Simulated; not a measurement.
# Ce2Pd6B2, PBE: a self-consistent calculation at fixed positions

Program: an electronic-structure code (development build), plane waves with its own PAW datasets. The cell is strained, with displaced atoms. It was generated, and needn't be a real material.

## Input

Lengths are in Å, energies in eV and positions fractional. Keys for the starting density, mixing and convergence are left out.

```yaml
crystal:
  lattice:
    - [4.258734, -0.125578, -4.46601]
    - [-0.055387, 4.141624, 0.070191]
    - [4.080984, 0.014804, 4.28826]
  atoms:
    - { symbol: Ce, position: [0.997203, 0.991353, 0.003454] }
    - { symbol: Ce, position: [0.490694, 0.991989, 0.510106] }
    - { symbol: Pd, position: [0.245263, 0.509057, 0.747531] }
    - { symbol: Pd, position: [0.747758, 0.495878, 0.242497] }
    - { symbol: Pd, position: [0.992316, 0.980173, 0.508714] }
    - { symbol: Pd, position: [0.501944, 0.995278, 0.003369] }
    - { symbol: Pd, position: [0.241936, 0.518692, 0.238722] }
    - { symbol: Pd, position: [0.75856, 0.500614, 0.759929] }
    - { symbol: B, position: [0.991725, 0.487112, 0.513637] }
    - { symbol: B, position: [0.501667, 0.490579, 0.997374] }
kpoints:
  mp_grid: { grid: [3, 4, 3], shift: [0.0, 0.0, 0.5] }
magnetization:
  spin_polarized: false
scf:
  occupations: { method: fermi_dirac }
  lower_state_search: "off"
hamiltonian:
  pseudopotentials: { kind: paw }
  xc: pbe
basis:
  ecutwfc: 420
```

## Result

- Free energy: -55304.1619 eV per cell, -5530.4162 eV per atom (its zero depends on the PAW datasets)
- Energy extrapolated to zero smearing: -55303.8971 eV per cell
- Valence electrons: 138
- k-points at the start of the run: 19
- Spin: not polarised

Electrons near each atom are the smooth valence density's integral over a sphere (radii in Å: Ce 1.40, Pd 1.40, B 1.15). The spheres may overlap, only waves up to 11 Å⁻¹ are summed, and the values aren't ionic charges.

| Atom | Electrons |
|---|---|
| Ce 1 | 9.48 |
| Ce 2 | 9.42 |
| Pd 3 | 17.67 |
| Pd 4 | 17.63 |
| Pd 5 | 17.66 |
| Pd 6 | 17.67 |
| Pd 7 | 17.52 |
| Pd 8 | 17.63 |
| B 9 | 3.29 |
| B 10 | 3.30 |

Long-wave Fourier components of the smooth valence density, as its integral over the cell times exp(-iG·r), in electrons:

| h k l | d, Å | Re | Im |
|---|---|---|---|
| 1 0 0 | 6.160 | 1.94 | 0.75 |
| 0 0 1 | 5.913 | 2.69 | 1.19 |
| 1 0 -1 | 4.372 | -18.4 | -0.55 |
| 1 0 1 | 4.166 | -18.2 | 2.00 |
| 0 1 0 | 4.139 | -18.3 | 4.81 |
| 1 -1 0 | 3.504 | -4.13 | -0.99 |
| 0 1 1 | 3.396 | -1.67 | -0.66 |
| 0 1 -1 | 3.385 | -2.28 | -1.47 |
| 1 1 0 | 3.371 | 0.83 | 1.63 |
| 2 0 0 | 3.080 | -11.4 | 0.74 |
| 1 -1 -1 | 3.055 | -11.5 | -0.45 |
| 1 -1 1 | 2.975 | -11.7 | 1.33 |
| 1 1 -1 | 2.959 | -11.2 | -0.54 |
| 0 0 2 | 2.956 | -11.4 | -4.36 |

This state isn't known to be the ground state.
